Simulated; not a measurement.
# SnScNi2, LDA: a self-consistent calculation at fixed positions

Program: an electronic-structure code (development build), plane waves with its own PAW datasets. The cell is a known structure type with other elements put in, at an estimated volume, with no exact symmetry. It was generated, and needn't be a real material.

## Input

Lengths are in Å, energies in eV and positions fractional. Keys for the starting density, mixing and convergence are left out.

```yaml
crystal:
  lattice:
    - [-0.104937, 3.194534, 3.171031]
    - [3.012736, -0.037268, 3.103362]
    - [3.002719, 3.116848, -0.027251]
  atoms:
    - { symbol: Sn, position: [0.909628, 0.053195, 0.031479] }
    - { symbol: Sc, position: [0.514348, 0.469788, 0.509716] }
    - { symbol: Ni, position: [0.32088, 0.179108, 0.231767], spin: 1.6, spin_axis: [-0.87496, -0.0417, 0.4824] }
    - { symbol: Ni, position: [0.679845, 0.714814, 0.811254], spin: 1.6, spin_axis: [-0.02261, -0.21084, 0.97726] }
kpoints:
  mp_grid: { grid: [5, 5, 5], shift: [0.5, 0.5, 0.5] }
magnetization:
  noncollinear: true
  spin_orbit: false
scf:
  occupations: { method: fermi_dirac, width: 0.0373 }
hamiltonian:
  pseudopotentials: { kind: paw }
  xc: lda
basis:
  ecutwfc: 420
```

## Result

The moments were held by a constraint that the input above leaves out: spin_locking {"lock_directions": true}.

- Free energy: -19516.4473 eV per cell, -4879.1118 eV per atom (its zero depends on the PAW datasets)
- Energy extrapolated to zero smearing: -19516.4430 eV per cell
- Valence electrons: 61
- k-points at the start of the run: 63
- Spin: spinor wavefunctions, with every site's spin moment under 0.01 μB

Electrons near each atom are the smooth valence density's integral over a sphere (radii in Å: Sn 1.40, Sc 1.40, Ni 1.38). The spheres may overlap, only waves up to 11 Å⁻¹ are summed, and the values aren't ionic charges.

| Atom | Electrons |
|---|---|
| Sn 1 | 12.67 |
| Sc 2 | 9.89 |
| Ni 3 | 17.92 |
| Ni 4 | 17.81 |

Long-wave Fourier components of the smooth valence density, as the integral over the cell of the density times exp(-iG·r), in electrons:

| h k l | d, Å | Re | Im |
|---|---|---|---|
| 1 0 0 | 3.708 | -12.2 | 5.89 |
| 0 1 0 | 3.602 | 4.84 | -3.39 |
| 0 0 1 | 3.588 | 9.19 | -2.40 |
| 1 1 1 | 3.543 | 4.43 | 0.52 |
| 1 0 1 | 3.172 | -12.7 | 5.90 |
| 1 1 0 | 3.150 | -10.1 | -5.97 |
| 0 1 1 | 3.058 | -11.7 | -8.51 |
| 2 1 1 | 2.249 | 29.2 | 6.96 |
| 1 -1 0 | 2.243 | 26.6 | -3.06 |
| 1 0 -1 | 2.228 | 26.3 | 6.28 |
| 0 1 -1 | 2.222 | 30.4 | 10.5 |
| 1 1 2 | 2.162 | 32.0 | 0.31 |
| 1 2 1 | 2.161 | 29.0 | 10.6 |
| 2 0 1 | 1.937 | 11.1 | 3.22 |
